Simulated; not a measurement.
# Bi4Cu4, r2SCAN: a self-consistent calculation at fixed positions

Program: an electronic-structure code (development build), plane waves with its own PAW datasets. The cell is a slab in vacuum. It was generated, and needn't be a real material.

## Input

Lengths are in Å, energies in eV and positions fractional. Keys for the starting density, mixing and convergence are left out.

```yaml
crystal:
  lattice:
    - [6.759104, 0.0, 0.0]
    - [2.631872, -8.613795, 0.0]
    - [0.0, 0.0, 13.09411]
  atoms:
    - { symbol: Bi, position: [0.476308, 0.282088, 0.151168] }
    - { symbol: Bi, position: [0.927192, 0.892379, 0.121176] }
    - { symbol: Cu, position: [0.548774, 0.55935, 0.211495] }
    - { symbol: Cu, position: [0.843816, 0.619394, 0.057175] }
    - { symbol: Bi, position: [0.439714, 0.847255, 0.127191] }
    - { symbol: Bi, position: [0.950804, 0.327673, 0.14047] }
    - { symbol: Cu, position: [0.206611, 0.590555, 0.131413] }
    - { symbol: Cu, position: [0.542588, 0.508982, 0.017518] }
kpoints:
  mp_grid: { grid: [3, 2, 1], shift: [0.5, 0.5, 0.0] }
magnetization:
  spin_polarized: false
scf:
  occupations: { method: fermi_dirac }
  lower_state_search: "off"
hamiltonian:
  pseudopotentials: { kind: paw }
  xc: r2scan
basis:
  ecutwfc: 500
```

## Result

- Free energy: -76162.1618 eV per cell, -9520.2702 eV per atom (its zero depends on the PAW datasets)
- Energy extrapolated to zero smearing: -76162.0591 eV per cell
- Valence electrons: 136
- k-points at the start of the run: 3
- Spin: not polarised

Electrons near each atom are the smooth valence density's integral over a sphere (radii in Å: Bi 1.40, Cu 1.40). The spheres may overlap, only waves up to 11 Å⁻¹ are summed, and the values aren't ionic charges.

| Atom | Electrons |
|---|---|
| Bi 1 | 12.73 |
| Bi 2 | 12.70 |
| Cu 3 | 18.31 |
| Cu 4 | 18.30 |
| Bi 5 | 12.73 |
| Bi 6 | 12.70 |
| Cu 7 | 18.32 |
| Cu 8 | 18.21 |

Long-wave Fourier components of the smooth valence density, as the integral over the cell of the density times exp(-iG·r), in electrons:

| h k l | d, Å | Re | Im |
|---|---|---|---|
| 0 0 1 | 13.094 | 91.2 | -83.6 |
| 0 1 0 | 8.614 | -54.7 | 24.3 |
| 0 1 1 | 7.196 | -25.4 | 47.8 |
| 0 1 -1 | 7.196 | -49.2 | -9.28 |
| 0 0 2 | 6.547 | 7.28 | -92.0 |
| 1 0 0 | 6.464 | -20.3 | 10.6 |
| 1 1 0 | 6.096 | 19.3 | -4.46 |
| 1 0 1 | 5.796 | -7.85 | 22.8 |
| 1 0 -1 | 5.796 | -8.35 | -2.50 |
| 1 1 1 | 5.526 | 7.37 | -14.6 |
| 1 1 -1 | 5.526 | 8.57 | 11.8 |
| 0 1 2 | 5.212 | 7.21 | 35.1 |
| 0 1 -2 | 5.212 | -24.8 | -16.6 |
| 1 0 2 | 4.600 | 6.27 | 12.7 |

This state isn't known to be the ground state.
